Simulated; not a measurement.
# S2Nb, PBE0: a self-consistent calculation at fixed positions

Program: an electronic-structure code (development build), plane waves with its own PAW datasets. The cell is strained, with displaced atoms. It was generated, and needn't be a real material.

## Input

Lengths are in Å, energies in eV and positions fractional. Keys for the starting density, mixing and convergence are left out.

```yaml
crystal:
  lattice:
    - [3.375355, 0.01162, -0.011488]
    - [-1.677614, 2.90773, 0.043232]
    - [-1.704793, 1.042499, 6.034694]
  atoms:
    - { symbol: S, position: [0.186383, 0.639239, 0.751482] }
    - { symbol: S, position: [0.749864, 0.282675, 0.233429] }
    - { symbol: Nb, position: [0.988519, 0.981704, 0.022192], spin: 1.0 }
kpoints:
  mp_grid: { grid: [6, 6, 3], shift: [0, 0, 0] }
magnetization:
  spin_polarized: true
scf:
  occupations: { method: gaussian, width: 0.1813 }
hamiltonian:
  pseudopotentials: { kind: paw }
  xc: pbe0
basis:
  ecutwfc: 420
```

## Result

- Free energy: -6361.6394 eV per cell, -2120.5465 eV per atom (its zero depends on the PAW datasets)
- Energy extrapolated to zero smearing: -6361.6384 eV per cell
- Valence electrons: 25
- k-points at the start of the run: 56
- Spin: collinear
- Total spin moment of the cell: about 0.3 μB

Electrons near each atom are the smooth valence density's integral over a sphere (radii in Å: S 1.32, Nb 1.40). The spheres may overlap, only waves up to 11 Å⁻¹ are summed, and the values aren't ionic charges. The spin moments are the program's own, from other spheres that don't overlap.

| Atom | Electrons | Spin moment, μB |
|---|---|---|
| S 1 | 5.41 | -0.02 |
| S 2 | 5.75 | 0.01 |
| Nb 3 | 11.67 | 0.17 |

Long-wave Fourier components of the smooth valence density, as the integral over the cell of the density times exp(-iG·r), in electrons:

| h k l | d, Å | Re | Im |
|---|---|---|---|
| 0 0 1 | 6.015 | 11.1 | -1.43 |
| 0 0 2 | 3.007 | 1.27 | -2.35 |
| 1 0 0 | 2.895 | 7.40 | 0.67 |
| 1 -1 -1 | 2.883 | 7.34 | 0.53 |
| 0 1 0 | 2.864 | 4.23 | 0.16 |
| 0 1 1 | 2.793 | 2.07 | -1.42 |
| 1 0 -1 | 2.781 | 1.65 | 0.63 |
| 1 -1 0 | 2.756 | 1.74 | -0.07 |
| 1 -1 -2 | 2.468 | 8.51 | 0.74 |
| 1 0 1 | 2.465 | 8.55 | 0.49 |
| 0 1 -1 | 2.419 | 7.57 | 1.76 |
| 0 1 2 | 2.296 | 5.43 | -0.49 |
| 1 0 -2 | 2.267 | 3.36 | 1.43 |
| 1 -1 1 | 2.245 | 3.53 | -0.77 |

This state isn't known to be the ground state.
